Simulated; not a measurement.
# Ba2P2Ag2, r2SCAN: a self-consistent calculation at fixed positions

Program: an electronic-structure code (development build), plane waves with its own PAW datasets. The cell is strained, with displaced atoms. It was generated, and needn't be a real material.

## Input

Lengths are in Å, energies in eV and positions fractional. Keys for the starting density, mixing and convergence are left out.

```yaml
crystal:
  lattice:
    - [2.244944, 3.903205, -0.073414]
    - [-2.215705, 3.886324, -0.074878]
    - [0.002875, -0.16811, 8.787631]
  atoms:
    - { symbol: Ba, position: [0.989385, 0.004285, 0.99301] }
    - { symbol: Ba, position: [0.988098, 0.998778, 0.503663] }
    - { symbol: P, position: [0.327757, 0.3275, 0.242408] }
    - { symbol: P, position: [0.671057, 0.67362, 0.746978] }
    - { symbol: Ag, position: [0.31921, 0.339645, 0.748439] }
    - { symbol: Ag, position: [0.649457, 0.662386, 0.251728] }
kpoints:
  mp_grid: { grid: [5, 5, 2], shift: [0.0, 0.5, 0.0] }
magnetization:
  spin_polarized: false
scf:
  occupations: { method: fermi_dirac, width: 0.0131 }
  lower_state_search: "off"
hamiltonian:
  pseudopotentials: { kind: paw }
  xc: r2scan
basis:
  ecutwfc: 500
```

## Result

- Free energy: -28660.3733 eV per cell, -4776.7289 eV per atom (its zero depends on the PAW datasets)
- Energy extrapolated to zero smearing: -28660.3733 eV per cell
- Valence electrons: 68
- k-points at the start of the run: 26
- Spin: not polarised

Electrons near each atom are the smooth valence density's integral over a sphere (radii in Å: Ba 1.40, P 1.39, Ag 1.40). The spheres may overlap, only waves up to 11 Å⁻¹ are summed, and the values aren't ionic charges.

| Atom | Electrons |
|---|---|
| Ba 1 | 7.38 |
| Ba 2 | 7.38 |
| P 3 | 4.49 |
| P 4 | 4.53 |
| Ag 5 | 18.19 |
| Ag 6 | 18.17 |

Long-wave Fourier components of the smooth valence density, as the integral over the cell of the density times exp(-iG·r), in electrons:

| h k l | d, Å | Re | Im |
|---|---|---|---|
| 0 0 1 | 8.783 | -0.24 | 0.55 |
| 0 0 2 | 4.391 | -26.1 | -0.17 |
| 1 1 0 | 3.893 | -6.76 | -0.65 |
| 1 0 0 | 3.883 | -7.59 | -0.76 |
| 0 1 0 | 3.858 | -8.20 | 0.02 |
| 1 1 -1 | 3.610 | 20.9 | 1.99 |
| 1 0 -1 | 3.576 | -19.5 | -2.86 |
| 0 1 -1 | 3.558 | -19.3 | -0.49 |
| 1 0 1 | 3.528 | 19.7 | 2.46 |
| 1 1 1 | 3.509 | -20.5 | -2.00 |
| 0 1 1 | 3.507 | 19.4 | -0.16 |
| 1 1 -2 | 2.970 | 19.6 | 1.18 |
| 1 0 -2 | 2.936 | 21.3 | 1.50 |
| 0 0 3 | 2.928 | 0.62 | 0.63 |

This state isn't known to be the ground state.
